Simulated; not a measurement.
# Mo10B4Si2, revPBE: a self-consistent calculation at fixed positions

Program: an electronic-structure code (development build), plane waves with its own PAW datasets. The cell is strained, with displaced atoms. It was generated, and needn't be a real material.

## Input

Lengths are in Å, energies in eV and positions fractional. Keys for the starting density, mixing and convergence are left out.

```yaml
crystal:
  lattice:
    - [-0.096085, 5.997215, -0.168967]
    - [5.753598, -0.096085, -0.001837]
    - [2.830445, 3.105883, -5.528704]
  atoms:
    - { symbol: Mo, position: [0.801418, 0.308142, 0.712555] }
    - { symbol: Mo, position: [0.335322, 0.479246, 0.720567] }
    - { symbol: Mo, position: [0.457969, 0.96162, 0.727045] }
    - { symbol: Mo, position: [0.9659, 0.798997, 0.725147] }
    - { symbol: Mo, position: [0.706388, 0.520696, 0.260213] }
    - { symbol: Mo, position: [0.213192, 0.695758, 0.265104] }
    - { symbol: Mo, position: [0.007101, 0.186535, 0.302474] }
    - { symbol: Mo, position: [0.530679, 0.99334, 0.274423] }
    - { symbol: Mo, position: [0.996842, 0.000876, 0.012211] }
    - { symbol: Mo, position: [0.507814, 0.492068, 0.994632] }
    - { symbol: B, position: [0.867803, 0.37723, 0.021793] }
    - { symbol: B, position: [0.379765, 0.118274, 0.008263] }
    - { symbol: B, position: [0.108044, 0.637348, 0.011079] }
    - { symbol: B, position: [0.623036, 0.887881, 0.983948] }
    - { symbol: Si, position: [0.241805, 0.271844, 0.498739] }
    - { symbol: Si, position: [0.766301, 0.745364, 0.497471] }
kpoints:
  mp_grid: { grid: [4, 4, 4], shift: [0.5, 0.0, 0.5] }
magnetization:
  spin_polarized: false
scf:
  occupations: { method: fermi_dirac, width: 0.0352 }
  lower_state_search: "off"
hamiltonian:
  pseudopotentials: { kind: paw }
  xc: revpbe
basis:
  ecutwfc: 420
```

## Result

- Free energy: -51515.3785 eV per cell, -3219.7112 eV per atom (its zero depends on the PAW datasets)
- Energy extrapolated to zero smearing: -51515.3552 eV per cell
- Valence electrons: 160
- k-points at the start of the run: 32
- Spin: not polarised

Electrons near each atom are the smooth valence density's integral over a sphere (radii in Å: Mo 1.40, B 1.15, Si 1.40). The spheres may overlap, only waves up to 11 Å⁻¹ are summed, and the values aren't ionic charges.

| Atom | Electrons |
|---|---|
| Mo 1 | 13.19 |
| Mo 2 | 13.10 |
| Mo 3 | 13.09 |
| Mo 4 | 13.11 |
| Mo 5 | 13.37 |
| Mo 6 | 13.34 |
| Mo 7 | 13.10 |
| Mo 8 | 13.13 |
| Mo 9 | 13.38 |
| Mo 10 | 13.44 |
| B 11 | 3.38 |
| B 12 | 3.38 |
| B 13 | 3.43 |
| B 14 | 3.43 |
| Si 15 | 4.30 |
| Si 16 | 4.57 |

Long-wave Fourier components of the smooth valence density, as its integral over the cell times exp(-iG·r), in electrons:

| h k l | d, Å | Re | Im |
|---|---|---|---|
| 0 0 1 | 5.437 | 11.3 | -0.89 |
| 1 0 1 | 5.375 | -1.23 | -2.48 |
| 1 0 0 | 5.124 | -1.88 | 3.07 |
| 0 1 1 | 5.088 | 0.37 | 0.42 |
| 0 1 0 | 5.080 | -0.28 | 3.11 |
| 1 -1 0 | 4.217 | -0.48 | 0.70 |
| 1 1 1 | 4.082 | -1.76 | 1.66 |
| 1 -1 1 | 3.396 | 16.6 | -1.08 |
| 1 1 2 | 3.329 | 12.0 | 0.35 |
| 1 -1 -1 | 3.272 | 9.51 | -5.94 |
| 1 1 0 | 3.203 | 16.9 | -3.27 |
| 1 0 2 | 3.182 | 4.29 | -0.05 |
| 0 1 2 | 3.069 | 2.15 | -1.96 |
| 0 1 -1 | 3.064 | -0.99 | 3.00 |

This state isn't known to be the ground state.
